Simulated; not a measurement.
# K4Ge2Ga4, PBE: a self-consistent calculation at fixed positions

Program: an electronic-structure code (development build), plane waves with its own PAW datasets. The cell is a slab in vacuum. It was generated, and needn't be a real material.

## Input

Lengths are in Å, energies in eV and positions fractional. Keys for the starting density, mixing and convergence are left out.

```yaml
crystal:
  lattice:
    - [8.231842, 0.0, 0.0]
    - [2.647996, -6.044289, 0.0]
    - [0.0, 0.0, 14.743366]
  atoms:
    - { symbol: K, position: [0.686946, 0.647727, 0.03024] }
    - { symbol: K, position: [0.999605, 0.465057, 0.276693] }
    - { symbol: K, position: [0.538644, 0.251417, 0.164093] }
    - { symbol: K, position: [0.128983, 0.941112, 0.144948] }
    - { symbol: Ge, position: [0.629599, 0.914017, 0.366783] }
    - { symbol: Ge, position: [0.627251, 0.427162, 0.362746] }
    - { symbol: Ga, position: [0.857942, 0.05397, 0.332589] }
    - { symbol: Ga, position: [0.394276, 0.293162, 0.393988] }
    - { symbol: Ga, position: [0.140979, 0.425969, 0.05508] }
    - { symbol: Ga, position: [0.539924, 0.72249, 0.24909] }
kpoints:
  mp_grid: { grid: [3, 3, 1], shift: [0.0, 0.0, 0.0] }
magnetization:
  spin_polarized: false
scf:
  occupations: { method: fermi_dirac }
  lower_state_search: "off"
hamiltonian:
  pseudopotentials: { kind: paw }
  xc: pbe
basis:
  ecutwfc: 420
```

## Result

- Free energy: -29869.5803 eV per cell, -2986.9580 eV per atom (its zero depends on the PAW datasets)
- Energy extrapolated to zero smearing: -29869.4273 eV per cell
- Valence electrons: 116
- k-points at the start of the run: 5
- Spin: not polarised

Electrons near each atom are the smooth valence density's integral over a sphere (radii in Å: K 1.40, Ge 1.40, Ga 1.40). The spheres may overlap, only waves up to 11 Å⁻¹ are summed, and the values aren't ionic charges.

| Atom | Electrons |
|---|---|
| K 1 | 7.79 |
| K 2 | 7.82 |
| K 3 | 7.85 |
| K 4 | 7.82 |
| Ge 5 | 12.91 |
| Ge 6 | 12.93 |
| Ga 7 | 11.93 |
| Ga 8 | 11.87 |
| Ga 9 | 11.63 |
| Ga 10 | 12.00 |

Long-wave Fourier components of the smooth valence density, as its integral over the cell times exp(-iG·r), in electrons:

| h k l | d, Å | Re | Im |
|---|---|---|---|
| 0 0 1 | 14.743 | -5.70 | -81.3 |
| 1 0 0 | 7.540 | -21.4 | 17.9 |
| 0 0 2 | 7.372 | -15.3 | 25.0 |
| 1 0 1 | 6.713 | 33.6 | 1.54 |
| 1 0 -1 | 6.713 | 1.86 | -32.3 |
| 1 1 0 | 6.046 | -8.80 | 5.17 |
| 0 1 0 | 6.044 | -9.93 | -8.32 |
| 1 1 1 | 5.594 | -6.44 | -11.0 |
| 1 1 -1 | 5.594 | -10.4 | -10.3 |
| 0 1 1 | 5.593 | -16.0 | 9.94 |
| 0 1 -1 | 5.593 | -7.04 | 7.82 |
| 1 0 2 | 5.271 | -18.9 | -30.4 |
| 1 0 -2 | 5.271 | 30.7 | 7.39 |
| 0 0 3 | 4.915 | 36.7 | -22.5 |

This state isn't known to be the ground state.
